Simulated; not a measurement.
# O3Se2Co2Nd2, a composed functional: a self-consistent calculation at fixed positions

Program: an electronic-structure code (development build), plane waves with its own PAW datasets. The cell is a known structure type with other elements put in, then strained and with its atoms displaced. It was generated, and needn't be a real material.

## Input

Lengths are in Å, energies in eV and positions fractional. Keys for the starting density, mixing and convergence are left out.

```yaml
crystal:
  lattice:
    - [0.004818, 4.114017, -0.034869]
    - [4.046996, 0.004818, -0.032514]
    - [2.099485, 2.138324, -8.875331]
  atoms:
    - { symbol: O, position: [0.233606, 0.786535, 0.490536] }
    - { symbol: O, position: [0.743811, 0.25805, 0.515875] }
    - { symbol: O, position: [0.471936, 0.507017, 0.003236] }
    - { symbol: Se, position: [0.050965, 0.092785, 0.827031] }
    - { symbol: Se, position: [0.917716, 0.914988, 0.192983] }
    - { symbol: Co, position: [0.959577, 0.55104, 0.997195] }
    - { symbol: Co, position: [0.517032, 0.980796, 0.991032] }
    - { symbol: Nd, position: [0.649813, 0.701823, 0.636767] }
    - { symbol: Nd, position: [0.291016, 0.327596, 0.376089] }
kpoints:
  mp_grid: { grid: [5, 5, 2], shift: [0.0, 0.0, 0.0] }
magnetization:
  spin_polarized: false
scf:
  occupations: { method: fermi_dirac }
  lower_state_search: standard
hamiltonian:
  pseudopotentials: { kind: paw }
  xc: { exchange: r2scan, correlation: pbesol }
total_charge: 1
basis:
  ecutwfc: 500
```

## Result

- Free energy: -37676.9770 eV per cell, -4186.3308 eV per atom (its zero depends on the PAW datasets)
- Energy extrapolated to zero smearing: -37676.5939 eV per cell
- Valence electrons: 111
- k-points at the start of the run: 26
- Spin: not polarised

Electrons near each atom are the smooth valence density's integral over a sphere (radii in Å: O 0.95, Se 1.40, Co 1.39, Nd 1.40). The spheres may overlap, only waves up to 11 Å⁻¹ are summed, and the values aren't ionic charges.

| Atom | Electrons |
|---|---|
| O 1 | 5.73 |
| O 2 | 5.72 |
| O 3 | 5.66 |
| Se 4 | 15.16 |
| Se 5 | 14.99 |
| Co 6 | 16.53 |
| Co 7 | 16.62 |
| Nd 8 | 11.41 |
| Nd 9 | 11.43 |

Long-wave Fourier components of the smooth valence density, as its integral over the cell times exp(-iG·r), in electrons:

| h k l | d, Å | Re | Im |
|---|---|---|---|
| 0 0 1 | 8.840 | 22.0 | 1.20 |
| 0 0 2 | 4.420 | 26.2 | 3.80 |
| 1 0 1 | 4.022 | 5.87 | 3.40 |
| 1 0 0 | 3.991 | 10.7 | 5.10 |
| 0 1 1 | 3.959 | 9.15 | 6.15 |
| 0 1 0 | 3.931 | 11.3 | 6.33 |
| 1 0 2 | 3.401 | 3.23 | 4.77 |
| 0 1 2 | 3.362 | 4.59 | 5.47 |
| 1 0 -1 | 3.346 | 9.34 | 7.51 |
| 0 1 -1 | 3.311 | 4.79 | 4.66 |
| 0 0 3 | 2.947 | 9.77 | 5.74 |
| 1 1 1 | 2.888 | 4.15 | 2.01 |
| 1 -1 0 | 2.882 | 6.04 | 1.15 |
| 1 1 2 | 2.765 | -14.3 | -2.03 |

This state isn't known to be the ground state.
